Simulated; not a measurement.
# CH2F, r2SCAN: a self-consistent calculation at fixed positions

Program: an electronic-structure code (development build), plane waves with its own PAW datasets. The system is an isolated atom, molecule or cluster in a periodic box.

## Input

Lengths are in Å, energies in eV and positions fractional. Keys for the starting density, mixing and convergence are left out.

```yaml
crystal:
  lattice:
    - [9.825837, 0.0, 0.0]
    - [0.0, 9.348744, 0.0]
    - [0.0, 0.0, 10.111585]
  atoms:
    - { symbol: C, position: [0.495822056, 0.467316038, 0.511767874], spin: 1.0 }
    - { symbol: H, position: [0.449201692, 0.511324224, 0.415848596], spin: 0.0 }
    - { symbol: H, position: [0.408942285, 0.455886985, 0.584151404], spin: 0.0 }
    - { symbol: F, position: [0.591057715, 0.544113015, 0.555302924], spin: 0.0 }
kpoints:
  mp_grid: { grid: [1, 1, 1], shift: [0.0, 0.0, 0.0] }
magnetization:
  spin_polarized: true
scf:
  occupations: { method: gaussian, width: 0.1629 }
hamiltonian:
  pseudopotentials: { kind: paw }
  xc: r2scan
basis:
  ecutwfc: 500
```

## Result

- Free energy: -1090.7154 eV per cell, -272.6789 eV per atom (its zero depends on the PAW datasets)
- Energy extrapolated to zero smearing: -1090.7154 eV per cell
- Valence electrons: 13
- k-points at the start of the run: 1
- Spin: collinear
- Total spin moment of the cell: about 1.0 μB

Electrons near each atom are the smooth valence density's integral over a sphere (radii in Å: C 1.06, H 0.66, F 0.96). The spheres may overlap, only waves up to 11 Å⁻¹ are summed, and the values aren't ionic charges. The spin moments are the program's own, from other spheres that don't overlap.

| Atom | Electrons | Spin moment, μB |
|---|---|---|
| C 1 | 4.86 | 0.19 |
| H 2 | 0.82 | 0.00 |
| H 3 | 0.84 | 0.01 |
| F 4 | 6.96 | 0.10 |

Long-wave Fourier components of the smooth valence density, as its integral over the cell times exp(-iG·r), in electrons:

| h k l | d, Å | Re | Im |
|---|---|---|---|
| 0 0 1 | 10.112 | -11.9 | 2.62 |
| 1 0 0 | 9.826 | -11.2 | 2.87 |
| 0 1 0 | 9.349 | -12.1 | 0.89 |
| 1 0 1 | 7.047 | 9.12 | -4.81 |
| 1 0 -1 | 7.047 | 11.4 | -0.55 |
| 0 1 1 | 6.864 | 10.6 | -3.24 |
| 0 1 -1 | 6.864 | 11.4 | 1.62 |
| 1 1 0 | 6.773 | 9.28 | -3.30 |
| 1 -1 0 | 6.773 | 11.5 | -2.04 |
| 1 1 1 | 5.627 | -7.08 | 4.62 |
| 1 1 -1 | 5.627 | -9.91 | 1.50 |
| 1 -1 1 | 5.627 | -9.83 | 4.31 |
| 1 -1 -1 | 5.627 | -11.3 | -0.45 |
| 0 0 2 | 5.056 | 8.95 | -4.56 |

This state isn't known to be the ground state.
